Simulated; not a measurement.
# IAs4O6K, PBE: a self-consistent calculation at fixed positions

Program: an electronic-structure code (development build), plane waves with its own PAW datasets. The cell matches entry 1539001 of the Crystallography Open Database, at 0.984 times its volume per atom.

## Input

Lengths are in Å, energies in eV and positions fractional. Keys for the starting density, mixing and convergence are left out.

```yaml
crystal:
  lattice:
    - [2.626295, 4.548876, 0.0]
    - [-2.626295, 4.548876, 0.0]
    - [0.0, 0.0, 9.119673]
  atoms:
    - { symbol: I, position: [0.0, 0.0, 0.0] }
    - { symbol: As, position: [0.3333, 0.3334, 0.21503] }
    - { symbol: As, position: [0.6666, 0.6667, 0.21503] }
    - { symbol: As, position: [0.3333, 0.3334, 0.78497] }
    - { symbol: As, position: [0.6667, 0.6667, 0.78497] }
    - { symbol: O, position: [0.5, 0.5, 0.3209] }
    - { symbol: O, position: [0.5, 0.0, 0.3209] }
    - { symbol: O, position: [0.0, 0.5, 0.3209] }
    - { symbol: O, position: [0.0, 0.5, 0.6791] }
    - { symbol: O, position: [0.5, 0.0, 0.6791] }
    - { symbol: O, position: [0.5, 0.5, 0.6791] }
    - { symbol: K, position: [0.0, 0.0, 0.5] }
kpoints:
  mp_grid: { grid: [4, 4, 2], shift: [0.0, 0.0, 0.5] }
magnetization:
  spin_polarized: false
scf:
  occupations: { method: fermi_dirac, width: 0.0279 }
  lower_state_search: "off"
hamiltonian:
  pseudopotentials: { kind: paw }
  xc: pbe
basis:
  ecutwfc: 420
```

## Result

- Free energy: -31880.1139 eV per cell, -2656.6762 eV per atom (its zero depends on the PAW datasets)
- Energy extrapolated to zero smearing: -31880.1139 eV per cell
- Valence electrons: 122
- k-points at the start of the run: 10
- Spin: not polarised

Electrons near each atom are the smooth valence density's integral over a sphere (radii in Å: I 1.40, As 1.40, O 0.95, K 1.40). The spheres may overlap, only waves up to 11 Å⁻¹ are summed, and the values aren't ionic charges.

| Atom | Electrons |
|---|---|
| I 1 | 15.12 |
| As 2 | 15.12 |
| As 3 | 15.12 |
| As 4 | 15.12 |
| As 5 | 15.12 |
| O 6 | 5.80 |
| O 7 | 5.80 |
| O 8 | 5.80 |
| O 9 | 5.80 |
| O 10 | 5.80 |
| O 11 | 5.80 |
| K 12 | 7.79 |

Long-wave Fourier components of the smooth valence density, as the integral over the cell of the density times exp(-iG·r), in electrons:

| h k l | d, Å | Re | Im |
|---|---|---|---|
| 0 0 1 | 9.120 | 4.97 | 0.00 |
| 0 0 2 | 4.560 | -43.4 | 0.00 |
| 0 1 0 | 4.549 | -14.9 | 0.01 |
| 1 0 0 | 4.549 | -14.9 | 0.00 |
| 1 1 0 | 4.549 | -14.9 | 0.00 |
| 0 1 1 | 4.071 | 5.54 | 0.00 |
| 0 1 -1 | 4.071 | 5.54 | 0.00 |
| 1 0 1 | 4.071 | 5.53 | 0.01 |
| 1 0 -1 | 4.071 | 5.54 | -0.01 |
| 1 1 1 | 4.071 | 5.53 | -0.01 |
| 1 1 -1 | 4.071 | 5.54 | 0.01 |
| 0 1 2 | 3.220 | 40.4 | -0.01 |
| 0 1 -2 | 3.220 | 40.4 | -0.01 |
| 1 0 2 | 3.220 | 40.4 | 0.01 |

This state isn't known to be the ground state.
